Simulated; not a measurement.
# Cl6Cs2Ag2, LDA with spin-orbit coupling: a self-consistent calculation at fixed positions

Program: an electronic-structure code (development build), plane waves with its own PAW datasets. The cell is strained, with displaced atoms. It was generated, and needn't be a real material.

## Input

Lengths are in Å, energies in eV and positions fractional. Keys for the starting density, mixing and convergence are left out.

```yaml
crystal:
  lattice:
    - [-0.10972, 7.23789, -0.018024]
    - [6.986592, -0.10972, -0.058112]
    - [3.481982, 3.577591, -5.36569]
  atoms:
    - { symbol: Cl, position: [0.204802, 0.214327, 0.008039] }
    - { symbol: Cl, position: [0.213539, 0.781419, 0.008792] }
    - { symbol: Cl, position: [0.781374, 0.77817, 0.002415] }
    - { symbol: Cl, position: [0.788801, 0.208559, 0.001218] }
    - { symbol: Cs, position: [0.75488, 0.255985, 0.497527] }
    - { symbol: Cs, position: [0.256925, 0.753499, 0.492439] }
    - { symbol: Ag, position: [0.484444, 0.495705, 0.9989] }
    - { symbol: Ag, position: [0.007678, 0.009909, 0.989662] }
    - { symbol: Cl, position: [0.279322, 0.292947, 0.420473] }
    - { symbol: Cl, position: [0.708331, 0.713846, 0.586123] }
kpoints:
  mp_grid: { grid: [3, 3, 4], shift: [0.5, 0.0, 0.0] }
magnetization:
  noncollinear: true
  spin_orbit: true
scf:
  occupations: { method: fermi_dirac }
hamiltonian:
  pseudopotentials: { kind: paw_fr }
  xc: lda
basis:
  ecutwfc: 420
```

## Result

- Free energy: -32213.2636 eV per cell, -3221.3264 eV per atom (its zero depends on the PAW datasets)
- Energy extrapolated to zero smearing: -32213.2615 eV per cell
- Valence electrons: 98
- k-points at the start of the run: 19
- Spin: spinor wavefunctions, with every site's spin moment under 0.01 μB

Electrons near each atom are the smooth valence density's integral over a sphere (radii in Å: Cl 1.28, Cs 1.40, Ag 1.40). The spheres may overlap, only waves up to 11 Å⁻¹ are summed, and the values aren't ionic charges.

| Atom | Electrons |
|---|---|
| Cl 1 | 6.39 |
| Cl 2 | 6.26 |
| Cl 3 | 6.26 |
| Cl 4 | 6.31 |
| Cs 5 | 6.66 |
| Cs 6 | 6.66 |
| Ag 7 | 18.25 |
| Ag 8 | 18.84 |
| Cl 9 | 6.26 |
| Cl 10 | 6.28 |

Long-wave Fourier components of the smooth valence density, as its integral over the cell times exp(-iG·r), in electrons:

| h k l | d, Å | Re | Im |
|---|---|---|---|
| 1 0 1 | 6.001 | 1.50 | -1.60 |
| 1 0 0 | 5.971 | 2.85 | -2.42 |
| 0 1 1 | 5.886 | 2.13 | -0.39 |
| 0 1 0 | 5.797 | 1.86 | -1.25 |
| 0 0 1 | 5.327 | 33.2 | 0.27 |
| 1 -1 0 | 5.104 | 32.7 | 2.73 |
| 1 1 1 | 4.949 | 32.2 | 1.34 |
| 1 -1 -1 | 3.701 | 29.9 | -0.26 |
| 1 -1 1 | 3.670 | 29.8 | 2.57 |
| 1 1 2 | 3.654 | 29.6 | 2.02 |
| 2 0 1 | 3.618 | 29.1 | 2.50 |
| 1 1 0 | 3.598 | 29.0 | -0.80 |
| 0 2 1 | 3.492 | 28.5 | -1.07 |
| 1 0 2 | 3.195 | 8.70 | -0.57 |

This state isn't known to be the ground state.
